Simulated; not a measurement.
# S4Cr2Au2, PBE: a self-consistent calculation at fixed positions

Program: an electronic-structure code (development build), plane waves with its own PAW datasets. The cell is a known structure type with other elements put in, at an estimated volume. It was generated, and needn't be a real material.

## Input

Lengths are in Å, energies in eV and positions fractional. Keys for the starting density, mixing and convergence are left out.

```yaml
crystal:
  lattice:
    - [3.924731, 3.916423, 0.0]
    - [3.924731, -3.916423, 0.0]
    - [3.778473, 0.0, -4.763834]
  atoms:
    - { symbol: S, position: [0.998, 0.68, 0.773] }
    - { symbol: S, position: [0.68, 0.998, 0.273] }
    - { symbol: Cr, position: [0.6173, 0.3747, 0.989], spin: 3.0 }
    - { symbol: Cr, position: [0.3747, 0.6173, 0.489], spin: 3.0 }
    - { symbol: S, position: [0.511, 0.275, 0.713] }
    - { symbol: S, position: [0.275, 0.511, 0.213] }
    - { symbol: Au, position: [0.0947, 0.9053, 0.0] }
    - { symbol: Au, position: [0.9053, 0.0947, 0.5] }
kpoints:
  mp_grid: { grid: [4, 4, 4], shift: [0.0, 0.0, 0.5] }
magnetization:
  spin_polarized: true
scf:
  occupations: { method: gaussian, width: 0.061 }
hamiltonian:
  pseudopotentials: { kind: paw }
  xc: pbe
basis:
  ecutwfc: 420
```

## Result

- Free energy: -36663.2886 eV per cell, -4582.9111 eV per atom (its zero depends on the PAW datasets)
- Energy extrapolated to zero smearing: -36663.2862 eV per cell
- Valence electrons: 90
- k-points at the start of the run: 20
- Spin: collinear
- Total spin moment of the cell: about 5.9 μB

Electrons near each atom are the smooth valence density's integral over a sphere (radii in Å: S 1.32, Cr 1.40, Au 1.40). The spheres may overlap, only waves up to 11 Å⁻¹ are summed, and the values aren't ionic charges. The spin moments are the program's own, from other spheres that don't overlap.

| Atom | Electrons | Spin moment, μB |
|---|---|---|
| S 1 | 5.71 | -0.04 |
| S 2 | 5.71 | -0.04 |
| Cr 3 | 13.86 | 2.35 |
| Cr 4 | 13.86 | 2.35 |
| S 5 | 5.63 | -0.03 |
| S 6 | 5.63 | -0.03 |
| Au 7 | 17.97 | 0.02 |
| Au 8 | 17.97 | 0.02 |

Long-wave Fourier components of the smooth valence density, as its integral over the cell times exp(-iG·r), in electrons:

| h k l | d, Å | Re | Im |
|---|---|---|---|
| 1 0 0 | 4.837 | 6.26 | -0.44 |
| 0 1 0 | 4.837 | 6.26 | -0.44 |
| 0 1 1 | 4.747 | 0.42 | 0.33 |
| 1 0 1 | 4.747 | -0.42 | -0.33 |
| 1 -1 0 | 3.916 | 9.10 | 0.00 |
| 1 1 0 | 3.075 | 41.7 | 11.1 |
| 1 -1 -1 | 3.025 | -11.2 | -40.1 |
| 1 -1 1 | 3.025 | 11.2 | -40.1 |
| 1 1 2 | 2.984 | 43.7 | -6.67 |
| 1 0 -1 | 2.782 | 1.77 | -2.14 |
| 0 1 -1 | 2.782 | -1.77 | 2.14 |
| 2 0 1 | 2.772 | 0.81 | -29.4 |
| 0 2 1 | 2.772 | -0.81 | 29.4 |
| 0 1 2 | 2.730 | 4.77 | -0.68 |

This state isn't known to be the ground state.
